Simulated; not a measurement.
# Fe2SnMg, PBE: a self-consistent calculation at fixed positions

Program: an electronic-structure code (development build), plane waves with its own PAW datasets. The cell is a known structure type with other elements put in, then strained and with its atoms displaced. It was generated, and needn't be a real material.

## Input

Lengths are in Å, energies in eV and positions fractional. Keys for the starting density, mixing and convergence are left out.

```yaml
crystal:
  lattice:
    - [0.002654, 3.160502, 3.120976]
    - [3.168762, 0.000667, 3.122963]
    - [3.150261, 3.143988, 0.019168]
  atoms:
    - { symbol: Fe, position: [0.233436, 0.253487, 0.268993] }
    - { symbol: Fe, position: [0.727627, 0.760707, 0.768854] }
    - { symbol: Sn, position: [0.036871, 0.039335, 0.947229] }
    - { symbol: Mg, position: [0.515045, 0.5196, 0.452696] }
kpoints:
  mp_grid: { grid: [5, 5, 5], shift: [0.0, 0.0, 0.0] }
magnetization:
  spin_polarized: false
scf:
  occupations: { method: fermi_dirac }
  lower_state_search: "off"
hamiltonian:
  pseudopotentials: { kind: paw }
  xc: pbe
basis:
  ecutwfc: 420
```

## Result

- Free energy: -16907.4130 eV per cell, -4226.8532 eV per atom (its zero depends on the PAW datasets)
- Energy extrapolated to zero smearing: -16907.2823 eV per cell
- Valence electrons: 56
- k-points at the start of the run: 63
- Spin: not polarised

Electrons near each atom are the smooth valence density's integral over a sphere (radii in Å: Fe 1.40, Sn 1.40, Mg 1.40). The spheres may overlap, only waves up to 11 Å⁻¹ are summed, and the values aren't ionic charges.

| Atom | Electrons |
|---|---|
| Fe 1 | 15.66 |
| Fe 2 | 15.64 |
| Sn 3 | 12.53 |
| Mg 4 | 9.28 |

Long-wave Fourier components of the smooth valence density, as its integral over the cell times exp(-iG·r), in electrons:

| h k l | d, Å | Re | Im |
|---|---|---|---|
| 1 1 1 | 3.635 | 1.55 | -2.01 |
| 0 1 0 | 3.634 | 2.07 | -1.39 |
| 1 0 0 | 3.631 | 1.04 | -1.49 |
| 0 0 1 | 3.606 | 1.51 | 0.79 |
| 0 1 1 | 3.158 | -7.63 | 5.88 |
| 1 0 1 | 3.152 | -8.00 | 2.26 |
| 1 1 0 | 3.112 | -8.82 | -7.34 |
| 1 -1 0 | 2.237 | 30.4 | 3.36 |
| 1 1 2 | 2.225 | 29.8 | 0.38 |
| 1 2 1 | 2.224 | 30.0 | -4.14 |
| 2 1 1 | 2.221 | 30.0 | -0.79 |
| 1 0 -1 | 2.209 | 28.4 | -1.07 |
| 0 1 -1 | 2.208 | 28.8 | -4.33 |
| 0 2 1 | 1.907 | -1.46 | -0.91 |

This state isn't known to be the ground state.
